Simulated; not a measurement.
# O4F4In4, PBEsol: a self-consistent calculation at fixed positions

Program: an electronic-structure code (development build), plane waves with its own PAW datasets. The cell is strained, with displaced atoms. It was generated, and needn't be a real material.

## Input

Lengths are in Å, energies in eV and positions fractional. Keys for the starting density, mixing and convergence are left out.

```yaml
crystal:
  lattice:
    - [-4.108456, 0.051041, 3.46955]
    - [4.113954, -0.05997, 3.476077]
    - [-0.064912, 5.072121, 3.466353]
  atoms:
    - { symbol: O, position: [0.702021, 0.001575, 0.52336] }
    - { symbol: O, position: [0.98408, 0.252065, 0.991653] }
    - { symbol: O, position: [0.268046, 0.998869, 0.492314] }
    - { symbol: O, position: [0.986792, 0.739678, 0.043491] }
    - { symbol: F, position: [0.520373, 0.512768, 0.984108] }
    - { symbol: F, position: [0.986938, 0.493829, 0.493206] }
    - { symbol: F, position: [0.49562, 0.485158, 0.512033] }
    - { symbol: F, position: [0.476802, 0.993975, 0.025892] }
    - { symbol: In, position: [0.686232, 0.289427, 0.256839] }
    - { symbol: In, position: [0.078494, 0.932858, 0.242114] }
    - { symbol: In, position: [0.308461, 0.681356, 0.767263] }
    - { symbol: In, position: [0.924764, 0.06679, 0.739143] }
kpoints:
  mp_grid: { grid: [4, 4, 4], shift: [0.0, 0.5, 0.5] }
magnetization:
  spin_polarized: false
scf:
  occupations: { method: fermi_dirac }
  lower_state_search: "off"
hamiltonian:
  pseudopotentials: { kind: paw }
  xc: pbesol
basis:
  ecutwfc: 420
```

## Result

- Free energy: -27547.7184 eV per cell, -2295.6432 eV per atom (its zero depends on the PAW datasets)
- Energy extrapolated to zero smearing: -27547.7184 eV per cell
- Valence electrons: 104
- k-points at the start of the run: 32
- Spin: not polarised

Electrons near each atom are the smooth valence density's integral over a sphere (radii in Å: O 0.95, F 0.96, In 1.40). The spheres may overlap, only waves up to 11 Å⁻¹ are summed, and the values aren't ionic charges.

| Atom | Electrons |
|---|---|
| O 1 | 5.82 |
| O 2 | 5.77 |
| O 3 | 5.75 |
| O 4 | 5.74 |
| F 5 | 6.69 |
| F 6 | 6.71 |
| F 7 | 6.69 |
| F 8 | 6.76 |
| In 9 | 12.18 |
| In 10 | 11.86 |
| In 11 | 11.78 |
| In 12 | 11.55 |

Long-wave Fourier components of the smooth valence density, as its integral over the cell times exp(-iG·r), in electrons:

| h k l | d, Å | Re | Im |
|---|---|---|---|
| 0 0 1 | 5.075 | 0.20 | -0.92 |
| 0 1 0 | 4.742 | 9.14 | -0.68 |
| 1 0 1 | 4.729 | 7.93 | -2.50 |
| 1 0 0 | 4.670 | 5.94 | 0.72 |
| 0 1 1 | 4.668 | -7.61 | 0.33 |
| 1 -1 0 | 4.110 | -5.05 | -1.00 |
| 1 1 1 | 3.473 | 2.26 | -0.06 |
| 1 -1 1 | 3.237 | -24.1 | 3.06 |
| 1 -1 -1 | 3.153 | 26.0 | -2.64 |
| 0 1 -1 | 2.879 | 7.36 | 4.87 |
| 1 0 2 | 2.872 | -8.81 | -1.13 |
| 1 1 0 | 2.869 | 26.9 | -0.83 |
| 1 1 2 | 2.863 | -26.0 | -1.71 |
| 1 0 -1 | 2.832 | -6.09 | 0.33 |

This state isn't known to be the ground state.
